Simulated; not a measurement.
# AgI2Cs2Br4, PBE: a self-consistent calculation at fixed positions

Program: an electronic-structure code (development build), plane waves with its own PAW datasets. The cell is a known structure type with other elements put in, then strained and with its atoms displaced. It was generated, and needn't be a real material.

## Input

Lengths are in Å, energies in eV and positions fractional. Keys for the starting density, mixing and convergence are left out.

```yaml
crystal:
  lattice:
    - [-4.272387, 4.337419, 4.632073]
    - [4.200283, -4.276821, 4.508072]
    - [4.258885, 4.263319, -4.575448]
  atoms:
    - { symbol: Ag, position: [0.990413, 0.988649, 0.999038] }
    - { symbol: I, position: [0.334565, 0.336932, 0.99637] }
    - { symbol: I, position: [0.662091, 0.667648, 0.004427] }
    - { symbol: Cs, position: [0.762482, 0.256576, 0.500775] }
    - { symbol: Cs, position: [0.263658, 0.760243, 0.493094] }
    - { symbol: Br, position: [0.183838, 0.191065, 0.391246] }
    - { symbol: Br, position: [0.206327, 0.810949, 0.006588] }
    - { symbol: Br, position: [0.813525, 0.797556, 0.584294] }
    - { symbol: Br, position: [0.799706, 0.22561, 0.021863] }
kpoints:
  mp_grid: { grid: [3, 3, 3], shift: [0.5, 0.5, 0.0] }
magnetization:
  spin_polarized: false
scf:
  occupations: { method: fermi_dirac }
  lower_state_search: "off"
hamiltonian:
  pseudopotentials: { kind: paw }
  xc: pbe
basis:
  ecutwfc: 420
```

## Result

- Free energy: -45097.8428 eV per cell, -5010.8714 eV per atom (its zero depends on the PAW datasets)
- Energy extrapolated to zero smearing: -45097.7642 eV per cell
- Valence electrons: 99
- k-points at the start of the run: 14
- Spin: not polarised

Electrons near each atom are the smooth valence density's integral over a sphere (radii in Å: Ag 1.40, I 1.40, Cs 1.40, Br 1.40). The spheres may overlap, only waves up to 11 Å⁻¹ are summed, and the values aren't ionic charges.

| Atom | Electrons |
|---|---|
| Ag 1 | 18.25 |
| I 2 | 15.00 |
| I 3 | 15.01 |
| Cs 4 | 6.68 |
| Cs 5 | 6.68 |
| Br 6 | 6.14 |
| Br 7 | 6.13 |
| Br 8 | 6.07 |
| Br 9 | 6.05 |

Long-wave Fourier components of the smooth valence density, as its integral over the cell times exp(-iG·r), in electrons:

| h k l | d, Å | Re | Im |
|---|---|---|---|
| 1 0 0 | 6.305 | 9.57 | 0.86 |
| 1 0 -1 | 6.257 | 6.48 | 0.71 |
| 0 1 -1 | 6.222 | 7.49 | 1.07 |
| 0 1 0 | 6.159 | 8.86 | 1.18 |
| 1 -1 0 | 6.040 | 34.8 | -0.30 |
| 0 0 1 | 6.021 | 35.1 | -1.95 |
| 1 1 -1 | 4.569 | 11.9 | 2.90 |
| 1 -1 1 | 4.300 | 36.2 | 0.02 |
| 1 -1 -1 | 4.229 | 34.8 | -0.69 |
| 2 0 -1 | 3.680 | 12.7 | -0.96 |
| 1 1 -2 | 3.643 | 12.8 | 1.34 |
| 1 1 0 | 3.636 | 12.9 | -0.48 |
| 0 2 -1 | 3.608 | 12.5 | 2.03 |
| 2 -1 0 | 3.563 | -0.41 | -0.23 |

This state isn't known to be the ground state.
